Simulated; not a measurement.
# Fe2F4SrRh, r2SCAN +U: a self-consistent calculation at fixed positions

Program: an electronic-structure code (development build), plane waves with its own PAW datasets. The cell is a stack of two films. It was generated, and needn't be a real material.

## Input

Lengths are in Å, energies in eV and positions fractional. Keys for the starting density, mixing and convergence are left out.

```yaml
crystal:
  lattice:
    - [4.153944, -0.056894, -0.029535]
    - [-0.047426, 3.416051, 0.055605]
    - [-0.060387, 0.136386, 8.524731]
  atoms:
    - { symbol: Fe, position: [0.530691, 0.663088, 0.532274], spin: 4.0 }
    - { symbol: Fe, position: [0.018343, 0.163624, 0.236785], spin: 4.0 }
    - { symbol: F, position: [0.821059, 0.675727, 0.115335] }
    - { symbol: F, position: [0.326646, 0.161397, 0.052934] }
    - { symbol: F, position: [0.220851, 0.662423, 0.354592] }
    - { symbol: F, position: [0.73193, 0.174127, 0.413044] }
    - { symbol: Sr, position: [0.860083, 0.760451, 0.895137] }
    - { symbol: Rh, position: [0.366948, 0.252037, 0.699183], spin: 1.0 }
kpoints:
  mp_grid: { grid: [4, 5, 2], shift: [0.5, 0.0, 0.0] }
magnetization:
  spin_polarized: true
scf:
  occupations: { method: fermi_dirac }
hamiltonian:
  pseudopotentials: { kind: paw }
  xc: r2scan
  hubbard:
    projectors: atomic
    sites:
      - { species: Fe, l: d, u_eff: 6.88 }
      - { species: Rh, l: d, u_eff: 1.99 }
basis:
  ecutwfc: 500
```

## Result

- Free energy: -22177.5436 eV per cell, -2772.1929 eV per atom (its zero depends on the PAW datasets)
- Energy extrapolated to zero smearing: -22177.5366 eV per cell
- Valence electrons: 87
- k-points at the start of the run: 20
- Spin: collinear
- Total spin moment of the cell: about 9.0 μB

Electrons near each atom are the smooth valence density's integral over a sphere (radii in Å: Fe 1.40, F 0.96, Sr 1.40, Rh 1.40). The spheres may overlap, only waves up to 11 Å⁻¹ are summed, and the values aren't ionic charges. The spin moments are the program's own, from other spheres that don't overlap.

| Atom | Electrons | Spin moment, μB |
|---|---|---|
| Fe 1 | 15.70 | 3.44 |
| Fe 2 | 15.27 | 3.44 |
| F 3 | 6.87 | 0.02 |
| F 4 | 6.72 | 0.03 |
| F 5 | 6.79 | 0.05 |
| F 6 | 6.79 | 0.04 |
| Sr 7 | 8.44 | 0.00 |
| Rh 8 | 16.46 | 0.75 |

Long-wave Fourier components of the smooth valence density, as its integral over the cell times exp(-iG·r), in electrons:

| h k l | d, Å | Re | Im |
|---|---|---|---|
| 0 0 1 | 8.521 | -10.1 | -7.03 |
| 0 0 2 | 4.260 | -3.22 | -7.80 |
| 1 0 0 | 4.152 | -4.67 | -3.87 |
| 1 0 -1 | 3.753 | 13.4 | 23.5 |
| 1 0 1 | 3.713 | 22.1 | -20.3 |
| 0 1 0 | 3.414 | 0.21 | -6.48 |
| 0 1 1 | 3.204 | 6.02 | -7.82 |
| 0 1 -1 | 3.135 | 8.40 | 3.04 |
| 1 0 -2 | 2.994 | -11.5 | 1.65 |
| 1 0 2 | 2.954 | -21.9 | 20.3 |
| 0 0 3 | 2.840 | 0.38 | -1.53 |
| 0 1 2 | 2.707 | -12.6 | 21.8 |
| 1 -1 0 | 2.673 | 20.2 | 2.54 |
| 0 1 -2 | 2.623 | -0.67 | 17.8 |

This state isn't known to be the ground state.
